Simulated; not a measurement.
# PrN, PBE +U with spin-orbit coupling: a self-consistent calculation at fixed positions

Program: an electronic-structure code (development build), plane waves with its own PAW datasets. The cell is a known structure type with other elements put in, at an estimated volume, with no exact symmetry. It was generated, and needn't be a real material.

## Input

Lengths are in Å, energies in eV and positions fractional. Keys for the starting density, mixing and convergence are left out.

```yaml
crystal:
  lattice:
    - [0.0, 2.50634225, 2.50634225]
    - [2.50634225, 0.0, 2.50634225]
    - [2.50634225, 2.50634225, 0.0]
  atoms:
    - { symbol: Pr, position: [0.013316238, 0.00677985, 0.98544927] }
    - { symbol: "N", position: [0.523084182, 0.489460864, 0.49421782] }
kpoints:
  mp_grid: { grid: [6, 6, 6], shift: [0.0, 0.0, 0.0] }
magnetization:
  noncollinear: true
  spin_orbit: true
scf:
  occupations: { method: fermi_dirac }
hamiltonian:
  pseudopotentials: { kind: paw_fr }
  xc: pbe
  hubbard:
    projectors: all-electron-ortho-atomic
    sites: [{ species: Pr, l: f, u: 5.03, j: 0.83 }]
    double_counting: amf
basis:
  ecutwfc: 420
```

## Result

- Free energy: -7329.9561 eV per cell, -3664.9780 eV per atom (its zero depends on the PAW datasets)
- Energy extrapolated to zero smearing: -7329.9522 eV per cell
- Valence electrons: 18
- k-points at the start of the run: 112
- Spin: spinor wavefunctions, with every site's spin moment under 0.01 μB

Electrons near each atom are the smooth valence density's integral over a sphere (radii in Å: Pr 1.40, N 1.02). The spheres may overlap, only waves up to 11 Å⁻¹ are summed, and the values aren't ionic charges.

| Atom | Electrons |
|---|---|
| Pr 1 | 10.60 |
| N 2 | 4.83 |

Eigenvalues of the Hubbard occupation matrices (spin and orbital together):

- Pr 1 4f: 0.01 0.01 0.02 0.02 0.02 0.02 0.04 0.04 0.05 0.05 0.05 0.05 0.98 0.98

Long-wave Fourier components of the smooth valence density, as its integral over the cell times exp(-iG·r), in electrons:

| h k l | d, Å | Re | Im |
|---|---|---|---|
| 0 0 1 | 2.894 | 1.95 | 0.37 |
| 0 1 0 | 2.894 | 1.97 | -0.46 |
| 1 0 0 | 2.894 | 1.99 | 0.05 |
| 1 1 1 | 2.894 | 1.97 | -0.04 |
| 0 1 1 | 2.506 | 7.15 | 0.51 |
| 1 0 1 | 2.506 | 7.16 | -0.30 |
| 1 1 0 | 2.506 | 7.13 | -0.76 |
| 0 1 -1 | 1.772 | 3.10 | -0.16 |
| 1 0 -1 | 1.772 | 3.06 | -0.55 |
| 1 1 2 | 1.772 | 3.11 | 0.08 |
| 1 2 1 | 1.772 | 3.11 | -0.08 |
| 1 -1 0 | 1.772 | 3.08 | -0.39 |
| 2 1 1 | 1.772 | 3.07 | -0.47 |
| 0 1 2 | 1.511 | -0.40 | -0.07 |

A later search on this cell and these settings reached a state 932 meV per atom lower, so the state above isn't the ground state. An open f shell has many self-consistent states, and a run often ends in a higher one.
